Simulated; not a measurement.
# Cu8Sb4, r2SCAN: a self-consistent calculation at fixed positions

Program: an electronic-structure code (development build), plane waves with its own PAW datasets. The cell is strained, with displaced atoms. It was generated, and needn't be a real material.

## Input

Lengths are in Å, energies in eV and positions fractional. Keys for the starting density, mixing and convergence are left out.

```yaml
crystal:
  lattice:
    - [3.849682, -0.037067, -5.942919]
    - [0.068606, 3.98382, 0.069256]
    - [4.233894, 0.17428, 6.194722]
  atoms:
    - { symbol: Cu, position: [0.024364, 0.979494, 0.005054] }
    - { symbol: Cu, position: [0.47656, 0.961178, 0.504115] }
    - { symbol: Cu, position: [0.24641, 0.485898, 0.237542] }
    - { symbol: Cu, position: [0.731203, 0.514967, 0.717112] }
    - { symbol: Sb, position: [0.439514, 0.948591, 0.098333] }
    - { symbol: Sb, position: [0.903221, 0.019655, 0.600275] }
    - { symbol: Sb, position: [0.329199, 0.500505, 0.6289] }
    - { symbol: Sb, position: [0.876504, 0.500326, 0.167181] }
    - { symbol: Cu, position: [0.08677, 0.967899, 0.365215] }
    - { symbol: Cu, position: [0.608399, 0.027809, 0.847307] }
    - { symbol: Cu, position: [0.125831, 0.55402, 0.846616] }
    - { symbol: Cu, position: [0.641616, 0.533919, 0.347237] }
kpoints:
  mp_grid: { grid: [3, 5, 3], shift: [0.0, 0.5, 0.0] }
magnetization:
  spin_polarized: false
scf:
  occupations: { method: fermi_dirac }
  lower_state_search: "off"
hamiltonian:
  pseudopotentials: { kind: paw }
  xc: r2scan
basis:
  ecutwfc: 500
```

## Result

- Free energy: -79044.7684 eV per cell, -6587.0640 eV per atom (its zero depends on the PAW datasets)
- Energy extrapolated to zero smearing: -79044.7065 eV per cell
- Valence electrons: 212
- k-points at the start of the run: 23
- Spin: not polarised

Electrons near each atom are the smooth valence density's integral over a sphere (radii in Å: Cu 1.40, Sb 1.40). The spheres may overlap, only waves up to 11 Å⁻¹ are summed, and the values aren't ionic charges.

| Atom | Electrons |
|---|---|
| Cu 1 | 18.66 |
| Cu 2 | 18.77 |
| Cu 3 | 18.73 |
| Cu 4 | 18.75 |
| Sb 5 | 13.18 |
| Sb 6 | 13.20 |
| Sb 7 | 13.25 |
| Sb 8 | 13.30 |
| Cu 9 | 18.81 |
| Cu 10 | 18.61 |
| Cu 11 | 18.63 |
| Cu 12 | 18.71 |

Long-wave Fourier components of the smooth valence density, as its integral over the cell times exp(-iG·r), in electrons:

| h k l | d, Å | Re | Im |
|---|---|---|---|
| 0 0 1 | 6.916 | -6.36 | -0.91 |
| 1 0 0 | 6.532 | 2.67 | -2.01 |
| 1 0 -1 | 6.057 | 41.7 | 0.74 |
| 1 0 1 | 4.034 | 1.14 | -10.5 |
| 0 1 0 | 3.980 | -0.40 | 17.5 |
| 1 0 -2 | 3.704 | -1.19 | -11.8 |
| 2 0 -1 | 3.525 | 1.52 | -5.17 |
| 0 1 1 | 3.522 | 5.71 | 2.35 |
| 0 0 2 | 3.458 | -15.7 | 11.3 |
| 1 1 0 | 3.412 | 3.50 | 0.27 |
| 1 -1 0 | 3.386 | -5.10 | -0.73 |
| 0 1 -1 | 3.382 | 0.26 | -4.65 |
| 1 -1 -1 | 3.378 | -7.14 | 24.0 |
| 1 1 -1 | 3.277 | 10.5 | 27.8 |

This state isn't known to be the ground state.
